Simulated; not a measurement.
# O2Na5TaTe, PBE with spin-orbit coupling: a self-consistent calculation at fixed positions

Program: an electronic-structure code (development build), plane waves with its own PAW datasets. The cell is a known structure type with other elements put in, at an estimated volume. It was generated, and needn't be a real material.

## Input

Lengths are in Å, energies in eV and positions fractional. Keys for the starting density, mixing and convergence are left out.

```yaml
crystal:
  lattice:
    - [4.766605, 0.0, 0.0]
    - [0.0, 4.766605, 0.0]
    - [0.0, 0.0, 8.581879]
  atoms:
    - { symbol: O, position: [0.0, 0.0, 0.2198] }
    - { symbol: O, position: [0.0, 0.0, 0.7802] }
    - { symbol: Na, position: [0.5, 0.0, 0.2622] }
    - { symbol: Na, position: [0.0, 0.5, 0.2622] }
    - { symbol: Na, position: [0.5, 0.0, 0.7378] }
    - { symbol: Na, position: [0.0, 0.5, 0.7378] }
    - { symbol: Ta, position: [0.0, 0.0, 0.0] }
    - { symbol: Na, position: [0.0, 0.0, 0.5] }
    - { symbol: Te, position: [0.5, 0.5, 0.5] }
kpoints:
  mp_grid: { grid: [4, 4, 2], shift: [0.5, 0.5, 0.5] }
magnetization:
  noncollinear: true
  spin_orbit: true
scf:
  occupations: { method: fermi_dirac }
hamiltonian:
  pseudopotentials: { kind: paw_fr }
  xc: pbe
basis:
  ecutwfc: 420
```

## Result

- Free energy: -25508.4488 eV per cell, -2834.2721 eV per atom (its zero depends on the PAW datasets)
- Energy extrapolated to zero smearing: -25508.4101 eV per cell
- Valence electrons: 86
- k-points at the start of the run: 3
- Spin: spinor wavefunctions, with every site's spin moment under 0.01 μB

Electrons near each atom are the smooth valence density's integral over a sphere (radii in Å: O 0.95, Na 1.40, Ta 1.40, Te 1.40). The spheres may overlap, only waves up to 11 Å⁻¹ are summed, and the values aren't ionic charges.

| Atom | Electrons |
|---|---|
| O 1 | 5.72 |
| O 2 | 5.72 |
| Na 3 | 8.34 |
| Na 4 | 8.34 |
| Na 5 | 8.34 |
| Na 6 | 8.34 |
| Ta 7 | 11.50 |
| Na 8 | 8.32 |
| Te 9 | 14.24 |

Long-wave Fourier components of the smooth valence density, as its integral over the cell times exp(-iG·r), in electrons:

| h k l | d, Å | Re | Im |
|---|---|---|---|
| 0 0 1 | 8.582 | -11.9 | 0.00 |
| 0 1 0 | 4.767 | 15.3 | 0.00 |
| 1 0 0 | 4.767 | 15.3 | 0.00 |
| 0 0 2 | 4.291 | -10.7 | 0.00 |
| 0 1 1 | 4.167 | 15.2 | 0.00 |
| 0 1 -1 | 4.167 | 15.2 | 0.00 |
| 1 0 1 | 4.167 | 15.2 | 0.00 |
| 1 0 -1 | 4.167 | 15.2 | 0.00 |
| 1 1 0 | 3.370 | 6.49 | 0.00 |
| 1 -1 0 | 3.370 | 6.49 | 0.00 |
| 0 1 2 | 3.189 | -5.07 | 0.00 |
| 0 1 -2 | 3.189 | -5.07 | 0.00 |
| 1 0 2 | 3.189 | -5.07 | 0.00 |
| 1 0 -2 | 3.189 | -5.07 | 0.00 |

This state isn't known to be the ground state.
